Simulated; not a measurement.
# SBSc3, r2SCAN: a self-consistent calculation at fixed positions

Program: an electronic-structure code (development build), plane waves with its own PAW datasets. The cell is a known structure type with other elements put in, at an estimated volume. It was generated, and needn't be a real material.

## Input

Lengths are in Å, energies in eV and positions fractional. Keys for the starting density, mixing and convergence are left out.

```yaml
crystal:
  lattice:
    - [4.407239, 0.0, 0.0]
    - [0.0, 4.407239, 0.0]
    - [0.0, 0.0, 4.407239]
  atoms:
    - { symbol: S, position: [0.0, 0.0, 0.0] }
    - { symbol: B, position: [0.5, 0.5, 0.5] }
    - { symbol: Sc, position: [0.0, 0.5, 0.5] }
    - { symbol: Sc, position: [0.5, 0.0, 0.5] }
    - { symbol: Sc, position: [0.5, 0.5, 0.0] }
kpoints:
  mp_grid: { grid: [4, 4, 4], shift: [0.5, 0.5, 0.5] }
magnetization:
  spin_polarized: false
scf:
  occupations: { method: fermi_dirac }
  lower_state_search: "off"
hamiltonian:
  pseudopotentials: { kind: paw }
  xc: r2scan
basis:
  ecutwfc: 500
```

## Result

- Free energy: -7486.5201 eV per cell, -1497.3040 eV per atom (its zero depends on the PAW datasets)
- Energy extrapolated to zero smearing: -7486.4631 eV per cell
- Valence electrons: 42
- k-points at the start of the run: 4
- Spin: not polarised

Electrons near each atom are the smooth valence density's integral over a sphere (radii in Å: S 1.32, B 1.15, Sc 1.40). The spheres may overlap, only waves up to 11 Å⁻¹ are summed, and the values aren't ionic charges.

| Atom | Electrons |
|---|---|
| S 1 | 5.21 |
| B 2 | 3.26 |
| Sc 3 | 9.80 |
| Sc 4 | 9.80 |
| Sc 5 | 9.80 |

Long-wave Fourier components of the smooth valence density, as its integral over the cell times exp(-iG·r), in electrons:

| h k l | d, Å | Re | Im |
|---|---|---|---|
| 0 0 1 | 4.407 | -6.55 | 0.00 |
| 0 1 0 | 4.407 | -6.55 | 0.00 |
| 1 0 0 | 4.407 | -6.55 | 0.00 |
| 0 1 1 | 3.116 | -1.96 | 0.00 |
| 0 1 -1 | 3.116 | -1.96 | 0.00 |
| 1 0 1 | 3.116 | -1.96 | 0.00 |
| 1 0 -1 | 3.116 | -1.96 | 0.00 |
| 1 1 0 | 3.116 | -1.96 | 0.00 |
| 1 -1 0 | 3.116 | -1.96 | 0.00 |
| 1 1 1 | 2.545 | 17.1 | 0.00 |
| 1 1 -1 | 2.545 | 17.1 | 0.00 |
| 1 -1 1 | 2.545 | 17.1 | 0.00 |
| 1 -1 -1 | 2.545 | 17.1 | 0.00 |
| 0 0 2 | 2.204 | 15.8 | 0.00 |

This state isn't known to be the ground state.
